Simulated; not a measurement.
# Ni2Sn2F12, PBE +U: a self-consistent calculation at fixed positions

Program: an electronic-structure code (development build), plane waves with its own PAW datasets. The cell matches entry 1537436 of the Crystallography Open Database, at 1.021 times its volume per atom.

## Input

Lengths are in Å, energies in eV and positions fractional. Keys for the starting density, mixing and convergence are left out.

```yaml
crystal:
  lattice:
    - [0.0, 2.99488677, 9.23822638]
    - [-2.59365551, -1.49745345, 9.23822638]
    - [2.59365551, -1.49745345, 9.23822638]
  atoms:
    - { symbol: Ni, position: [0.25, 0.25, 0.25] }
    - { symbol: Ni, position: [0.75, 0.75, 0.75] }
    - { symbol: Sn, position: [0.0, 0.0, 0.0] }
    - { symbol: Sn, position: [0.5, 0.5, 0.5] }
    - { symbol: F, position: [0.1055, 0.7035, 0.3155] }
    - { symbol: F, position: [0.6055, 0.2035, 0.8155] }
    - { symbol: F, position: [0.3155, 0.1055, 0.7035] }
    - { symbol: F, position: [0.8155, 0.6055, 0.2035] }
    - { symbol: F, position: [0.2035, 0.8155, 0.6055] }
    - { symbol: F, position: [0.7035, 0.3155, 0.1055] }
    - { symbol: F, position: [0.3945, 0.7965, 0.1845] }
    - { symbol: F, position: [0.8945, 0.2965, 0.6845] }
    - { symbol: F, position: [0.1845, 0.3945, 0.7965] }
    - { symbol: F, position: [0.6845, 0.8945, 0.2965] }
    - { symbol: F, position: [0.2965, 0.6845, 0.8945] }
    - { symbol: F, position: [0.7965, 0.1845, 0.3945] }
kpoints:
  mp_grid: { grid: [4, 4, 4], shift: [0.5, 0.5, 0.5] }
magnetization:
  spin_polarized: true
scf:
  occupations: { method: fermi_dirac, width: 0.0391 }
hamiltonian:
  pseudopotentials: { kind: paw }
  xc: pbe
  hubbard:
    projectors: all-electron-ortho-atomic
    sites: [{ species: Ni, l: d, u_eff: 1.07 }]
basis:
  ecutwfc: 420
```

## Result

- Free energy: -33425.1512 eV per cell, -2089.0720 eV per atom (its zero depends on the PAW datasets)
- Energy extrapolated to zero smearing: -33425.1512 eV per cell
- Valence electrons: 148
- k-points at the start of the run: 12
- Spin: collinear
- Total spin moment of the cell: about 4.0 μB

Electrons near each atom are the smooth valence density's integral over a sphere (radii in Å: Ni 1.38, Sn 1.40, F 0.96). The spheres may overlap, only waves up to 11 Å⁻¹ are summed, and the values aren't ionic charges. The spin moments are the program's own, from other spheres that don't overlap.

| Atom | Electrons | Spin moment, μB |
|---|---|---|
| Ni 1 | 16.44 | 1.74 |
| Ni 2 | 16.44 | 1.74 |
| Sn 3 | 12.90 | 0.00 |
| Sn 4 | 12.90 | 0.00 |
| F 5 | 6.69 | 0.04 |
| F 6 | 6.69 | 0.04 |
| F 7 | 6.69 | 0.04 |
| F 8 | 6.69 | 0.04 |
| F 9 | 6.69 | 0.04 |
| F 10 | 6.69 | 0.04 |
| F 11 | 6.69 | 0.04 |
| F 12 | 6.69 | 0.04 |
| F 13 | 6.69 | 0.04 |
| F 14 | 6.69 | 0.04 |
| F 15 | 6.69 | 0.04 |
| F 16 | 6.69 | 0.04 |

Long-wave Fourier components of the smooth valence density, as its integral over the cell times exp(-iG·r), in electrons:

| h k l | d, Å | Re | Im |
|---|---|---|---|
| 2 2 2 | 4.619 | -9.40 | 0.00 |
| 0 1 1 | 4.273 | 1.89 | 0.00 |
| 1 0 1 | 4.273 | 1.89 | 0.00 |
| 1 1 0 | 4.273 | 1.89 | 0.00 |
| 2 1 1 | 3.769 | 39.5 | 0.00 |
| 1 1 2 | 3.769 | 39.5 | 0.00 |
| 1 2 1 | 3.769 | 39.5 | 0.00 |
| 2 3 3 | 2.743 | 47.5 | 0.00 |
| 3 2 3 | 2.743 | 47.5 | 0.00 |
| 3 3 2 | 2.743 | 47.5 | 0.00 |
| 1 0 -1 | 2.594 | 12.5 | 0.00 |
| 1 -1 0 | 2.594 | 12.5 | 0.00 |
| 0 1 -1 | 2.594 | 12.5 | 0.00 |
| 3 3 4 | 2.359 | -19.7 | 0.00 |

This state isn't known to be the ground state.
